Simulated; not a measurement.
# Ba2MnTeO6, PBE: a self-consistent calculation at fixed positions

Program: an electronic-structure code (development build), plane waves with its own PAW datasets. The cell matches entry 4003663 of the Crystallography Open Database, at 1.012 times its volume per atom.

## Input

Lengths are in Å, energies in eV and positions fractional. Keys for the starting density, mixing and convergence are left out.

```yaml
crystal:
  lattice:
    - [0.0, 4.119181, 4.119181]
    - [4.119181, 0.0, 4.119181]
    - [4.119181, 4.119181, 0.0]
  atoms:
    - { symbol: Ba, position: [0.25, 0.25, 0.25] }
    - { symbol: Ba, position: [0.75, 0.75, 0.75] }
    - { symbol: Mn, position: [0.0, 0.0, 0.0] }
    - { symbol: Te, position: [0.5, 0.5, 0.5] }
    - { symbol: O, position: [0.73545, 0.26455, 0.26455] }
    - { symbol: O, position: [0.26455, 0.73545, 0.26455] }
    - { symbol: O, position: [0.26455, 0.73545, 0.73545] }
    - { symbol: O, position: [0.73545, 0.26455, 0.73545] }
    - { symbol: O, position: [0.26455, 0.26455, 0.73545] }
    - { symbol: O, position: [0.73545, 0.73545, 0.26455] }
kpoints:
  mp_grid: { grid: [4, 4, 4], shift: [0.0, 0.0, 0.0] }
magnetization:
  spin_polarized: false
scf:
  occupations: { method: fermi_dirac }
  lower_state_search: "off"
hamiltonian:
  pseudopotentials: { kind: paw }
  xc: pbe
basis:
  ecutwfc: 420
```

## Result

- Free energy: -26184.6533 eV per cell, -2618.4653 eV per atom (its zero depends on the PAW datasets)
- Energy extrapolated to zero smearing: -26184.4619 eV per cell
- Valence electrons: 87
- k-points at the start of the run: 8
- Spin: not polarised

Electrons near each atom are the smooth valence density's integral over a sphere (radii in Å: Ba 1.40, Mn 1.40, Te 1.40, O 0.95). The spheres may overlap, only waves up to 11 Å⁻¹ are summed, and the values aren't ionic charges.

| Atom | Electrons |
|---|---|
| Ba 1 | 7.39 |
| Ba 2 | 7.39 |
| Mn 3 | 14.22 |
| Te 4 | 15.28 |
| O 5 | 5.72 |
| O 6 | 5.72 |
| O 7 | 5.72 |
| O 8 | 5.72 |
| O 9 | 5.72 |
| O 10 | 5.72 |

Long-wave Fourier components of the smooth valence density, as its integral over the cell times exp(-iG·r), in electrons:

| h k l | d, Å | Re | Im |
|---|---|---|---|
| 0 0 1 | 4.756 | -2.61 | 0.00 |
| 0 1 0 | 4.756 | -2.61 | 0.00 |
| 1 0 0 | 4.756 | -2.61 | 0.00 |
| 1 1 1 | 4.756 | -2.61 | 0.00 |
| 0 1 1 | 4.119 | 23.1 | 0.00 |
| 1 0 1 | 4.119 | 23.1 | 0.00 |
| 1 1 0 | 4.119 | 23.1 | 0.00 |
| 0 1 -1 | 2.913 | 16.9 | 0.00 |
| 1 0 -1 | 2.913 | 16.9 | 0.00 |
| 1 1 2 | 2.913 | 16.9 | 0.00 |
| 1 2 1 | 2.913 | 16.9 | 0.00 |
| 1 -1 0 | 2.913 | 16.9 | 0.00 |
| 2 1 1 | 2.913 | 16.9 | 0.00 |
| 0 1 2 | 2.484 | 2.11 | 0.00 |

This state isn't known to be the ground state.
